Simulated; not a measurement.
# Fe2C2O6, r2SCAN +U: a self-consistent calculation at fixed positions

Program: an electronic-structure code (development build), plane waves with its own PAW datasets. The cell is strained, with displaced atoms. It was generated, and needn't be a real material.

## Input

Lengths are in Å, energies in eV and positions fractional. Keys for the starting density, mixing and convergence are left out.

```yaml
crystal:
  lattice:
    - [2.195338, 3.83421, -0.01312]
    - [-2.201626, 3.83784, -0.021987]
    - [-2.190727, 1.260363, 4.378607]
  atoms:
    - { symbol: Fe, position: [0.999349, 0.999395, 0.992459] }
    - { symbol: Fe, position: [0.511229, 0.980134, 0.507384] }
    - { symbol: C, position: [0.248621, 0.504993, 0.746701] }
    - { symbol: C, position: [0.747984, 0.508016, 0.251357] }
    - { symbol: O, position: [0.539242, 0.215849, 0.757596] }
    - { symbol: O, position: [0.242267, 0.77547, 0.751805] }
    - { symbol: O, position: [0.980809, 0.494654, 0.755345] }
    - { symbol: O, position: [0.473883, 0.765397, 0.261768] }
    - { symbol: O, position: [0.755974, 0.22422, 0.251325] }
    - { symbol: O, position: [0.023003, 0.511719, 0.24097] }
kpoints:
  mp_grid: { grid: [5, 5, 4], shift: [0.0, 0.0, 0.5] }
magnetization:
  spin_polarized: false
scf:
  occupations: { method: fermi_dirac }
  lower_state_search: "off"
hamiltonian:
  pseudopotentials: { kind: paw }
  xc: r2scan
  hubbard:
    projectors: all-electron-ortho-atomic
    sites: [{ species: C, l: p, u_eff: 2.73 }]
basis:
  ecutwfc: 500
```

## Result

- Free energy: -12877.5837 eV per cell, -1287.7584 eV per atom (its zero depends on the PAW datasets)
- Energy extrapolated to zero smearing: -12877.5836 eV per cell
- Valence electrons: 76
- k-points at the start of the run: 50
- Spin: not polarised

Electrons near each atom are the smooth valence density's integral over a sphere (radii in Å: Fe 1.40, C 1.06, O 0.95). The spheres may overlap, only waves up to 11 Å⁻¹ are summed, and the values aren't ionic charges.

| Atom | Electrons |
|---|---|
| Fe 1 | 16.87 |
| Fe 2 | 16.55 |
| C 3 | 6.88 |
| C 4 | 6.86 |
| O 5 | 6.16 |
| O 6 | 6.25 |
| O 7 | 6.22 |
| O 8 | 6.25 |
| O 9 | 6.15 |
| O 10 | 6.18 |

Eigenvalues of the Hubbard occupation matrices (for one spin):

- C 3 2p: 0.41 0.41 0.42
- C 4 2p: 0.41 0.41 0.41

Long-wave Fourier components of the smooth valence density, as its integral over the cell times exp(-iG·r), in electrons:

| h k l | d, Å | Re | Im |
|---|---|---|---|
| 0 0 1 | 4.389 | 0.28 | 1.26 |
| 1 1 0 | 3.692 | 0.58 | -0.19 |
| 1 0 0 | 3.661 | 0.57 | 1.23 |
| 0 1 1 | 3.659 | 0.21 | -0.28 |
| 0 1 0 | 3.314 | 13.1 | 1.99 |
| 1 1 1 | 3.301 | 12.6 | 1.24 |
| 1 0 -1 | 3.300 | 13.9 | -0.97 |
| 1 1 -1 | 2.509 | 28.7 | 1.19 |
| 1 0 1 | 2.490 | 29.1 | -0.49 |
| 0 1 2 | 2.483 | 28.5 | 1.36 |
| 1 2 1 | 2.212 | 12.3 | 1.67 |
| 2 1 0 | 2.209 | 12.3 | 0.24 |
| 1 -1 -1 | 2.199 | 12.3 | -1.43 |
| 0 0 2 | 2.194 | -4.86 | 0.81 |

This state isn't known to be the ground state.
